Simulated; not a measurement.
# CsIO3, a composed functional: a self-consistent calculation at fixed positions

Program: an electronic-structure code (development build), plane waves with its own PAW datasets. The cell matches entry 4002889 of the Crystallography Open Database, at 1.028 times its volume per atom.

## Input

Lengths are in Å, energies in eV and positions fractional. Keys for the starting density, mixing and convergence are left out.

```yaml
crystal:
  lattice:
    - [3.333109, 1.924373, 2.720614]
    - [-3.333109, 1.924373, 2.720614]
    - [0.0, -3.848747, 2.720614]
  atoms:
    - { symbol: Cs, position: [0.3119, 0.3119, 0.3119] }
    - { symbol: I, position: [0.8033, 0.8033, 0.8033] }
    - { symbol: O, position: [0.8117, 0.3986, 0.8117] }
    - { symbol: O, position: [0.8117, 0.8117, 0.3986] }
    - { symbol: O, position: [0.3986, 0.8117, 0.8117] }
kpoints:
  mp_grid: { grid: [2, 2, 2], shift: [0, 0, 0] }
magnetization:
  spin_polarized: false
scf:
  occupations: { method: fermi_dirac, width: 0.016 }
hamiltonian:
  pseudopotentials: { kind: paw }
  xc: { exchange: pbesol, correlation: pbesol, exx: { coeff: 0.207 } }
basis:
  ecutwfc: 420
```

## Result

The hybrid ran on the mesh above. Its free energy and density were then corrected to a 4×4×4 mesh, by adding the change that a PBEsol run showed between the two meshes.

- Free energy: -14746.1959 eV per cell, -2949.2392 eV per atom (its zero depends on the PAW datasets)
- Valence electrons: 44
- k-points at the start of the run: 4
- Spin: not polarised

Electrons near each atom are the smooth valence density's integral over a sphere (radii in Å: Cs 1.40, I 1.40, O 0.95). The spheres may overlap, only waves up to 11 Å⁻¹ are summed, and the values aren't ionic charges.

| Atom | Electrons |
|---|---|
| Cs 1 | 6.69 |
| I 2 | 15.43 |
| O 3 | 5.62 |
| O 4 | 5.62 |
| O 5 | 5.62 |

Long-wave Fourier components of the smooth valence density, as the integral over the cell of the density times exp(-iG·r), in electrons:

| h k l | d, Å | Re | Im |
|---|---|---|---|
| 0 0 1 | 4.713 | 1.87 | 13.9 |
| 0 1 0 | 4.713 | 1.87 | 13.9 |
| 1 0 0 | 4.713 | 1.87 | 13.9 |
| 0 1 -1 | 3.333 | 10.8 | 0.00 |
| 1 0 -1 | 3.333 | 10.8 | 0.00 |
| 1 -1 0 | 3.333 | 10.8 | 0.00 |
| 0 1 1 | 3.332 | -11.9 | 3.15 |
| 1 0 1 | 3.332 | -11.9 | 3.15 |
| 1 1 0 | 3.332 | -11.9 | 3.15 |
| 1 1 -1 | 2.721 | -3.96 | -2.69 |
| 1 -1 1 | 2.721 | -3.96 | -2.69 |
| 1 -1 -1 | 2.721 | -3.96 | 2.69 |
| 1 1 1 | 2.721 | 6.98 | -5.66 |
| 0 0 2 | 2.357 | -11.2 | 14.7 |

This state isn't known to be the ground state.
